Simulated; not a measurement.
# Cd6S8Sb2, a composed functional: a self-consistent calculation at fixed positions

Program: an electronic-structure code (development build), plane waves with its own PAW datasets. The cell is a known structure type with other elements put in, at an estimated volume. It was generated, and needn't be a real material.

## Input

Lengths are in Å, energies in eV and positions fractional. Keys for the starting density, mixing and convergence are left out.

```yaml
crystal:
  lattice:
    - [7.387719, 0.0, 0.0]
    - [0.0, 7.387719, 0.0]
    - [0.0, 0.0, 7.515878]
  atoms:
    - { symbol: Cd, position: [0.0, 0.5, 0.0601] }
    - { symbol: Cd, position: [0.5, 0.0, 0.9399] }
    - { symbol: Cd, position: [0.5, 0.0, 0.4399] }
    - { symbol: Cd, position: [0.0, 0.5, 0.5601] }
    - { symbol: Cd, position: [0.0, 0.0, 0.5] }
    - { symbol: Cd, position: [0.5, 0.5, 0.0] }
    - { symbol: S, position: [0.2056, 0.1724, 0.1829] }
    - { symbol: S, position: [0.1724, 0.7944, 0.8171] }
    - { symbol: S, position: [0.7944, 0.8276, 0.1829] }
    - { symbol: S, position: [0.8276, 0.2056, 0.8171] }
    - { symbol: S, position: [0.7056, 0.3276, 0.3171] }
    - { symbol: S, position: [0.6724, 0.7056, 0.6829] }
    - { symbol: S, position: [0.2944, 0.6724, 0.3171] }
    - { symbol: S, position: [0.3276, 0.2944, 0.6829] }
    - { symbol: Sb, position: [0.0, 0.0, 0.0] }
    - { symbol: Sb, position: [0.5, 0.5, 0.5] }
kpoints:
  mp_grid: { grid: [3, 3, 3], shift: [0.5, 0.5, 0.0] }
magnetization:
  spin_polarized: false
scf:
  occupations: { method: fermi_dirac }
  lower_state_search: "off"
hamiltonian:
  pseudopotentials: { kind: paw }
  xc: { exchange: { pbe: 0.65, slater: 0.35 }, correlation: pbesol }
basis:
  ecutwfc: 420
```

## Result

- Free energy: -69122.3591 eV per cell, -4320.1474 eV per atom (its zero depends on the PAW datasets)
- Energy extrapolated to zero smearing: -69122.1802 eV per cell
- Valence electrons: 198
- k-points at the start of the run: 6
- Spin: not polarised

Electrons near each atom are the smooth valence density's integral over a sphere (radii in Å: Cd 1.40, S 1.32, Sb 1.40). The spheres may overlap, only waves up to 11 Å⁻¹ are summed, and the values aren't ionic charges.

| Atom | Electrons |
|---|---|
| Cd 1 | 18.50 |
| Cd 2 | 18.50 |
| Cd 3 | 18.50 |
| Cd 4 | 18.50 |
| Cd 5 | 18.51 |
| Cd 6 | 18.51 |
| S 7 | 5.16 |
| S 8 | 5.16 |
| S 9 | 5.16 |
| S 10 | 5.16 |
| S 11 | 5.16 |
| S 12 | 5.16 |
| S 13 | 5.16 |
| S 14 | 5.16 |
| Sb 15 | 13.22 |
| Sb 16 | 13.22 |

Long-wave Fourier components of the smooth valence density, as its integral over the cell times exp(-iG·r), in electrons:

| h k l | d, Å | Re | Im |
|---|---|---|---|
| 0 1 1 | 5.269 | -4.72 | 0.00 |
| 0 1 -1 | 5.269 | -4.72 | 0.00 |
| 1 0 1 | 5.269 | -4.72 | 0.00 |
| 1 0 -1 | 5.269 | -4.72 | 0.00 |
| 1 1 0 | 5.224 | -5.50 | 0.00 |
| 1 -1 0 | 5.224 | -5.50 | 0.00 |
| 0 0 2 | 3.758 | 76.7 | 0.00 |
| 0 2 0 | 3.694 | 91.5 | 0.00 |
| 2 0 0 | 3.694 | 91.5 | 0.00 |
| 0 1 2 | 3.349 | 0.00 | 37.6 |
| 0 1 -2 | 3.349 | 0.00 | -37.6 |
| 1 0 2 | 3.349 | 0.00 | -37.6 |
| 1 0 -2 | 3.349 | 0.00 | 37.6 |
| 0 2 1 | 3.315 | 0.00 | -3.23 |

This state isn't known to be the ground state.
